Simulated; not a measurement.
# Eu4O8W2, a composed functional: a self-consistent calculation at fixed positions

Program: an electronic-structure code (development build), plane waves with its own PAW datasets. The cell is a known structure type with other elements put in, at an estimated volume. It was generated, and needn't be a real material.

## Input

Lengths are in Å, energies in eV and positions fractional. Keys for the starting density, mixing and convergence are left out.

```yaml
crystal:
  lattice:
    - [5.749173, 3.509748, 0.0]
    - [5.749173, -3.509748, 0.0]
    - [0.059596, 0.0, -5.887393]
  atoms:
    - { symbol: Eu, position: [0.652, 0.946, 0.754] }
    - { symbol: Eu, position: [0.054, 0.348, 0.746] }
    - { symbol: Eu, position: [0.348, 0.054, 0.246] }
    - { symbol: Eu, position: [0.946, 0.652, 0.254] }
    - { symbol: O, position: [0.2683, 0.9843, 0.8779] }
    - { symbol: O, position: [0.0157, 0.7317, 0.6221] }
    - { symbol: O, position: [0.7317, 0.0157, 0.1221] }
    - { symbol: O, position: [0.9843, 0.2683, 0.3779] }
    - { symbol: W, position: [0.32837, 0.67163, 0.75] }
    - { symbol: W, position: [0.67163, 0.32837, 0.25] }
    - { symbol: O, position: [0.4929, 0.2925, 0.5585] }
    - { symbol: O, position: [0.7075, 0.5071, 0.9415] }
    - { symbol: O, position: [0.5071, 0.7075, 0.4415] }
    - { symbol: O, position: [0.2925, 0.4929, 0.0585] }
kpoints:
  mp_grid: { grid: [3, 3, 3], shift: [0.0, 0.0, 0.5] }
magnetization:
  spin_polarized: false
scf:
  occupations: { method: fermi_dirac, width: 0.0475 }
  lower_state_search: "off"
hamiltonian:
  pseudopotentials: { kind: paw }
  xc:
    exchange: { pbe: { weight: 1.0, kappa: 0.642, mu: 0.1797 } }
    correlation: { pbe: { weight: 1.0, beta: 0.0466 } }
basis:
  ecutwfc: 420
```

## Result

- Free energy: -60087.0370 eV per cell, -4291.9312 eV per atom (its zero depends on the PAW datasets)
- Energy extrapolated to zero smearing: -60086.5247 eV per cell
- Valence electrons: 144
- k-points at the start of the run: 10
- Spin: not polarised

Electrons near each atom are the smooth valence density's integral over a sphere (radii in Å: Eu 1.40, O 0.95, W 1.40). The spheres may overlap, only waves up to 11 Å⁻¹ are summed, and the values aren't ionic charges.

| Atom | Electrons |
|---|---|
| Eu 1 | 14.84 |
| Eu 2 | 14.84 |
| Eu 3 | 14.84 |
| Eu 4 | 14.84 |
| O 5 | 5.64 |
| O 6 | 5.64 |
| O 7 | 5.64 |
| O 8 | 5.64 |
| W 9 | 12.07 |
| W 10 | 12.07 |
| O 11 | 5.53 |
| O 12 | 5.53 |
| O 13 | 5.53 |
| O 14 | 5.53 |

Long-wave Fourier components of the smooth valence density, as its integral over the cell times exp(-iG·r), in electrons:

| h k l | d, Å | Re | Im |
|---|---|---|---|
| 0 1 0 | 5.991 | -4.84 | 0.00 |
| 1 0 0 | 5.991 | -4.84 | 0.00 |
| 1 1 0 | 5.749 | -18.7 | 0.00 |
| 0 1 1 | 4.210 | -7.57 | 0.00 |
| 1 0 1 | 4.210 | 7.57 | 0.00 |
| 0 1 -1 | 4.188 | 11.8 | 0.00 |
| 1 0 -1 | 4.188 | -11.8 | 0.00 |
| 1 -1 0 | 3.510 | -19.5 | 0.00 |
| 1 2 0 | 3.364 | -30.1 | 0.00 |
| 2 1 0 | 3.364 | -30.1 | 0.00 |
| 1 -1 1 | 3.015 | -30.9 | 0.00 |
| 1 -1 -1 | 3.015 | 30.9 | 0.00 |
| 0 2 0 | 2.996 | 1.95 | 0.00 |
| 2 0 0 | 2.996 | 1.95 | 0.00 |

This state isn't known to be the ground state.
